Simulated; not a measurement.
# Os2Si2Th, r2SCANh: a self-consistent calculation at fixed positions

Program: an electronic-structure code (development build), plane waves with its own PAW datasets. The cell is a known structure type with other elements put in, at an estimated volume. It was generated, and needn't be a real material.

## Input

Lengths are in Å, energies in eV and positions fractional. Keys for the starting density, mixing and convergence are left out.

```yaml
crystal:
  lattice:
    - [0.0, 4.14231, 0.0]
    - [4.14231, 0.0, 0.0]
    - [2.071155, 2.071155, -4.813663]
  atoms:
    - { symbol: Os, position: [0.75, 0.25, 0.5], spin: 2.0 }
    - { symbol: Os, position: [0.25, 0.75, 0.5], spin: 2.0 }
    - { symbol: Si, position: [0.375, 0.375, 0.25] }
    - { symbol: Si, position: [0.625, 0.625, 0.75] }
    - { symbol: Th, position: [0.0, 0.0, 0.0] }
kpoints:
  mp_grid: { grid: [3, 3, 2], shift: [0, 0, 0] }
magnetization:
  spin_polarized: true
scf:
  occupations: { method: fermi_dirac, width: 0.0806 }
hamiltonian:
  pseudopotentials: { kind: paw }
  xc: r2scanh
basis:
  ecutwfc: 500
```

## Result

The hybrid ran on the mesh above. Its free energy and density were then corrected to a 5×5×4 mesh, by adding the change that an r2SCAN run showed between the two meshes.

- Free energy: -37317.4072 eV per cell, -7463.4814 eV per atom (its zero depends on the PAW datasets)
- Valence electrons: 52
- k-points at the start of the run: 8
- Spin: collinear
- Total spin moment of the cell: about 0.2 μB

Electrons near each atom are the smooth valence density's integral over a sphere (radii in Å: Os 1.40, Si 1.40, Th 1.40). The spheres may overlap, only waves up to 11 Å⁻¹ are summed, and the values aren't ionic charges. The spin moments are the program's own, from other spheres that don't overlap.

| Atom | Electrons | Spin moment, μB |
|---|---|---|
| Os 1 | 15.29 | 0.07 |
| Os 2 | 15.29 | 0.07 |
| Si 3 | 4.23 | 0.00 |
| Si 4 | 4.23 | 0.00 |
| Th 5 | 8.56 | 0.01 |

Long-wave Fourier components of the smooth valence density, as its integral over the cell times exp(-iG·r), in electrons:

| h k l | d, Å | Re | Im |
|---|---|---|---|
| 0 0 1 | 4.814 | -18.1 | 0.00 |
| 0 1 0 | 3.805 | 3.11 | 0.00 |
| 0 1 1 | 3.805 | 3.10 | 0.00 |
| 1 0 0 | 3.805 | 3.11 | 0.00 |
| 1 0 1 | 3.805 | 3.10 | 0.00 |
| 1 1 1 | 2.929 | -12.3 | 0.00 |
| 1 -1 0 | 2.929 | -12.2 | 0.00 |
| 0 1 2 | 2.537 | 3.34 | 0.00 |
| 0 1 -1 | 2.537 | 3.35 | 0.00 |
| 1 0 2 | 2.537 | 3.34 | 0.00 |
| 1 0 -1 | 2.537 | 3.35 | 0.00 |
| 1 1 0 | 2.502 | 17.0 | 0.00 |
| 1 1 2 | 2.502 | 17.0 | 0.00 |
| 1 -1 1 | 2.502 | 17.0 | 0.00 |

This state isn't known to be the ground state.
